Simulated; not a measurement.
# FeF6Cs2Na, a composed functional: a self-consistent calculation at fixed positions

Program: an electronic-structure code (development build), plane waves with its own PAW datasets. The cell is a known structure type with other elements put in, at an estimated volume. It was generated, and needn't be a real material.

## Input

Lengths are in Å, energies in eV and positions fractional. Keys for the starting density, mixing and convergence are left out.

```yaml
crystal:
  lattice:
    - [0.0, 4.3547071, 4.3547071]
    - [4.3547071, 0.0, 4.3547071]
    - [4.3547071, 4.3547071, 0.0]
  atoms:
    - { symbol: Fe, position: [0.0, 0.0, 0.0] }
    - { symbol: F, position: [0.7716, 0.2284, 0.2284] }
    - { symbol: F, position: [0.2284, 0.7716, 0.2284] }
    - { symbol: F, position: [0.2284, 0.7716, 0.7716] }
    - { symbol: F, position: [0.7716, 0.2284, 0.7716] }
    - { symbol: F, position: [0.2284, 0.2284, 0.7716] }
    - { symbol: F, position: [0.7716, 0.7716, 0.2284] }
    - { symbol: Cs, position: [0.25, 0.25, 0.25] }
    - { symbol: Cs, position: [0.75, 0.75, 0.75] }
    - { symbol: Na, position: [0.5, 0.5, 0.5] }
kpoints:
  mp_grid: { grid: [4, 4, 4], shift: [0.0, 0.0, 0.0] }
magnetization:
  spin_polarized: false
scf:
  occupations: { method: fermi_dirac, width: 0.0821 }
  lower_state_search: "off"
hamiltonian:
  pseudopotentials: { kind: paw }
  xc: { exchange: { b88: 0.68, pbe: 0.32 }, correlation: pbe }
basis:
  ecutwfc: 420
```

## Result

- Free energy: -22210.0513 eV per cell, -2221.0051 eV per atom (its zero depends on the PAW datasets)
- Energy extrapolated to zero smearing: -22209.9414 eV per cell
- Valence electrons: 85
- k-points at the start of the run: 8
- Spin: not polarised

Electrons near each atom are the smooth valence density's integral over a sphere (radii in Å: Fe 1.40, F 0.96, Cs 1.40, Na 1.40). The spheres may overlap, only waves up to 11 Å⁻¹ are summed, and the values aren't ionic charges.

| Atom | Electrons |
|---|---|
| Fe 1 | 15.87 |
| F 2 | 6.68 |
| F 3 | 6.68 |
| F 4 | 6.68 |
| F 5 | 6.68 |
| F 6 | 6.68 |
| F 7 | 6.68 |
| Cs 8 | 6.73 |
| Cs 9 | 6.73 |
| Na 10 | 8.29 |

Long-wave Fourier components of the smooth valence density, as the integral over the cell of the density times exp(-iG·r), in electrons:

| h k l | d, Å | Re | Im |
|---|---|---|---|
| 0 0 1 | 5.028 | 11.2 | 0.00 |
| 0 1 0 | 5.028 | 11.2 | 0.00 |
| 1 0 0 | 5.028 | 11.2 | 0.00 |
| 1 1 1 | 5.028 | 11.2 | 0.00 |
| 0 1 1 | 4.355 | 23.4 | 0.00 |
| 1 0 1 | 4.355 | 23.4 | 0.00 |
| 1 1 0 | 4.355 | 23.4 | 0.00 |
| 0 1 -1 | 3.079 | 14.1 | 0.00 |
| 1 0 -1 | 3.079 | 14.1 | 0.00 |
| 1 1 2 | 3.079 | 14.1 | 0.00 |
| 1 2 1 | 3.079 | 14.1 | 0.00 |
| 1 -1 0 | 3.079 | 14.1 | 0.00 |
| 2 1 1 | 3.079 | 14.1 | 0.00 |
| 0 1 2 | 2.626 | 2.81 | 0.00 |

This state isn't known to be the ground state. Spin polarisation was switched off, and a magnetic state may lie much lower.
